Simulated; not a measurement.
# F6ZrV, PBE: a self-consistent calculation at fixed positions

Program: an electronic-structure code (development build), plane waves with its own PAW datasets. The cell matches entry 1532182 of the Crystallography Open Database, at 1.038 times its volume per atom.

## Input

Lengths are in Å, energies in eV and positions fractional. Keys for the starting density, mixing and convergence are left out.

```yaml
crystal:
  lattice:
    - [0.0, 4.110982, 4.110982]
    - [4.110982, 0.0, 4.110982]
    - [4.110982, 4.110982, 0.0]
  atoms:
    - { symbol: F, position: [0.24575, 0.75425, 0.24575] }
    - { symbol: F, position: [0.24575, 0.75425, 0.75425] }
    - { symbol: F, position: [0.75425, 0.24575, 0.75425] }
    - { symbol: F, position: [0.75425, 0.24575, 0.24575] }
    - { symbol: F, position: [0.24575, 0.24575, 0.75425] }
    - { symbol: F, position: [0.75425, 0.75425, 0.24575] }
    - { symbol: Zr, position: [0.0, 0.0, 0.0] }
    - { symbol: V, position: [0.5, 0.5, 0.5] }
kpoints:
  mp_grid: { grid: [4, 4, 4], shift: [0.0, 0.0, 0.0] }
magnetization:
  spin_polarized: false
scf:
  occupations: { method: fermi_dirac }
  lower_state_search: "off"
hamiltonian:
  pseudopotentials: { kind: paw }
  xc: pbe
basis:
  ecutwfc: 420
```

## Result

- Free energy: -11954.5886 eV per cell, -1494.3236 eV per atom (its zero depends on the PAW datasets)
- Energy extrapolated to zero smearing: -11954.4154 eV per cell
- Valence electrons: 67
- k-points at the start of the run: 8
- Spin: not polarised

Electrons near each atom are the smooth valence density's integral over a sphere (radii in Å: F 0.96, Zr 1.40, V 1.40). The spheres may overlap, only waves up to 11 Å⁻¹ are summed, and the values aren't ionic charges.

| Atom | Electrons |
|---|---|
| F 1 | 6.74 |
| F 2 | 6.74 |
| F 3 | 6.74 |
| F 4 | 6.74 |
| F 5 | 6.74 |
| F 6 | 6.74 |
| Zr 7 | 10.48 |
| V 8 | 12.07 |

Long-wave Fourier components of the smooth valence density, as its integral over the cell times exp(-iG·r), in electrons:

| h k l | d, Å | Re | Im |
|---|---|---|---|
| 0 0 1 | 4.747 | -0.98 | 0.00 |
| 0 1 0 | 4.747 | -0.98 | 0.00 |
| 1 0 0 | 4.747 | -0.98 | 0.00 |
| 1 1 1 | 4.747 | -0.98 | 0.00 |
| 0 1 1 | 4.111 | 29.9 | 0.00 |
| 1 0 1 | 4.111 | 29.9 | 0.00 |
| 1 1 0 | 4.111 | 29.9 | 0.00 |
| 0 1 -1 | 2.907 | 2.97 | 0.00 |
| 1 0 -1 | 2.907 | 2.97 | 0.00 |
| 1 1 2 | 2.907 | 2.97 | 0.00 |
| 1 2 1 | 2.907 | 2.97 | 0.00 |
| 1 -1 0 | 2.907 | 2.97 | 0.00 |
| 2 1 1 | 2.907 | 2.97 | 0.00 |
| 0 1 2 | 2.479 | -2.83 | 0.00 |

This state isn't known to be the ground state.
